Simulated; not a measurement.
# Ga4O6, PBE: a self-consistent calculation at fixed positions

Program: an electronic-structure code (development build), plane waves with its own PAW datasets. The cell is strained, with displaced atoms. It was generated, and needn't be a real material.

## Input

Lengths are in Å, energies in eV and positions fractional. Keys for the starting density, mixing and convergence are left out.

```yaml
crystal:
  lattice:
    - [2.444572, 4.285419, -0.0646]
    - [-2.578188, 4.362562, 0.017207]
    - [-0.029101, -2.907288, 4.591947]
  atoms:
    - { symbol: Ga, position: [0.370119, 0.349073, 0.077845] }
    - { symbol: Ga, position: [0.153178, 0.134485, 0.440075] }
    - { symbol: Ga, position: [0.657619, 0.640442, 0.942885] }
    - { symbol: Ga, position: [0.870995, 0.849137, 0.565052] }
    - { symbol: O, position: [0.555676, 0.940699, 0.747515] }
    - { symbol: O, position: [0.244179, 0.555199, 0.744775] }
    - { symbol: O, position: [0.948157, 0.250927, 0.761578] }
    - { symbol: O, position: [0.457602, 0.042529, 0.257424] }
    - { symbol: O, position: [0.748039, 0.45469, 0.243884] }
    - { symbol: O, position: [0.039927, 0.754179, 0.250953] }
kpoints:
  mp_grid: { grid: [5, 4, 4], shift: [0.5, 0.5, 0.5] }
magnetization:
  spin_polarized: false
scf:
  occupations: { method: fermi_dirac }
  lower_state_search: "off"
hamiltonian:
  pseudopotentials: { kind: paw }
  xc: pbe
basis:
  ecutwfc: 420
```

## Result

- Free energy: -18539.4738 eV per cell, -1853.9474 eV per atom (its zero depends on the PAW datasets)
- Energy extrapolated to zero smearing: -18539.4738 eV per cell
- Valence electrons: 88
- k-points at the start of the run: 40
- Spin: not polarised

Electrons near each atom are the smooth valence density's integral over a sphere (radii in Å: Ga 1.40, O 0.95). The spheres may overlap, only waves up to 11 Å⁻¹ are summed, and the values aren't ionic charges.

| Atom | Electrons |
|---|---|
| Ga 1 | 12.63 |
| Ga 2 | 12.66 |
| Ga 3 | 12.90 |
| Ga 4 | 12.94 |
| O 5 | 5.75 |
| O 6 | 5.76 |
| O 7 | 5.76 |
| O 8 | 5.77 |
| O 9 | 5.79 |
| O 10 | 5.78 |

Long-wave Fourier components of the smooth valence density, as its integral over the cell times exp(-iG·r), in electrons:

| h k l | d, Å | Re | Im |
|---|---|---|---|
| 0 0 1 | 4.574 | -0.25 | -0.91 |
| 0 1 0 | 4.218 | 0.39 | 1.09 |
| 1 1 -1 | 4.136 | -0.77 | -1.27 |
| 1 0 0 | 4.050 | 0.45 | 0.91 |
| 1 0 -1 | 3.689 | -13.9 | 0.71 |
| 0 1 -1 | 3.666 | -14.0 | -1.05 |
| 1 1 0 | 3.638 | -13.0 | 0.29 |
| 0 1 1 | 2.736 | -27.1 | -0.65 |
| 1 1 -2 | 2.702 | -26.4 | -1.01 |
| 1 0 1 | 2.635 | -25.5 | 4.25 |
| 1 2 -1 | 2.533 | 21.2 | 1.59 |
| 1 -1 0 | 2.510 | 21.3 | -3.68 |
| 2 1 -1 | 2.466 | 21.1 | -3.12 |
| 1 0 -2 | 2.347 | 1.10 | -0.68 |

This state isn't known to be the ground state.
